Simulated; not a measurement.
# O6Sr2CuTe, PBE: a self-consistent calculation at fixed positions

Program: an electronic-structure code (development build), plane waves with its own PAW datasets. The cell matches entry 1521260 of the Crystallography Open Database, at 0.983 times its volume per atom.

## Input

Lengths are in Å, energies in eV and positions fractional. Keys for the starting density, mixing and convergence are left out.

```yaml
crystal:
  lattice:
    - [0.0, 5.399085, 0.0]
    - [5.399085, 0.0, 0.0]
    - [2.699543, 2.699543, -4.208479]
  atoms:
    - { symbol: O, position: [0.206, 0.297, 0.0] }
    - { symbol: O, position: [0.297, 0.794, 0.0] }
    - { symbol: O, position: [0.794, 0.703, 0.0] }
    - { symbol: O, position: [0.703, 0.206, 0.0] }
    - { symbol: O, position: [0.28, 0.28, 0.44] }
    - { symbol: O, position: [0.72, 0.72, 0.56] }
    - { symbol: Sr, position: [0.75, 0.25, 0.5] }
    - { symbol: Sr, position: [0.25, 0.75, 0.5] }
    - { symbol: Cu, position: [0.0, 0.0, 0.0] }
    - { symbol: Te, position: [0.5, 0.5, 0.0] }
kpoints:
  mp_grid: { grid: [4, 4, 4], shift: [0.0, 0.0, 0.5] }
magnetization:
  spin_polarized: false
scf:
  occupations: { method: fermi_dirac }
  lower_state_search: "off"
hamiltonian:
  pseudopotentials: { kind: paw }
  xc: pbe
basis:
  ecutwfc: 420
```

## Result

- Free energy: -24100.5495 eV per cell, -2410.0549 eV per atom (its zero depends on the PAW datasets)
- Energy extrapolated to zero smearing: -24100.4974 eV per cell
- Valence electrons: 91
- k-points at the start of the run: 12
- Spin: not polarised

Electrons near each atom are the smooth valence density's integral over a sphere (radii in Å: O 0.95, Sr 1.40, Cu 1.40, Te 1.40). The spheres may overlap, only waves up to 11 Å⁻¹ are summed, and the values aren't ionic charges.

| Atom | Electrons |
|---|---|
| O 1 | 5.76 |
| O 2 | 5.76 |
| O 3 | 5.76 |
| O 4 | 5.76 |
| O 5 | 5.79 |
| O 6 | 5.79 |
| Sr 7 | 8.05 |
| Sr 8 | 8.05 |
| Cu 9 | 19.02 |
| Te 10 | 15.67 |

Long-wave Fourier components of the smooth valence density, as its integral over the cell times exp(-iG·r), in electrons:

| h k l | d, Å | Re | Im |
|---|---|---|---|
| 0 1 1 | 4.545 | 2.38 | 0.00 |
| 1 0 1 | 4.545 | 2.38 | 0.00 |
| 0 1 0 | 4.545 | 2.38 | 0.00 |
| 1 0 0 | 4.545 | 2.38 | 0.00 |
| 0 0 1 | 4.208 | 26.2 | 0.00 |
| 1 -1 0 | 3.818 | 23.3 | 0.00 |
| 1 1 1 | 3.818 | 23.3 | 0.00 |
| 1 1 2 | 2.828 | 21.8 | 0.00 |
| 1 -1 1 | 2.828 | 21.8 | 0.00 |
| 1 -1 -1 | 2.828 | 21.8 | 0.00 |
| 1 1 0 | 2.828 | 21.8 | 0.00 |
| 0 2 1 | 2.700 | 24.6 | 0.00 |
| 2 0 1 | 2.700 | 24.6 | 0.00 |
| 0 1 2 | 2.490 | 9.49 | 0.00 |

This state isn't known to be the ground state.
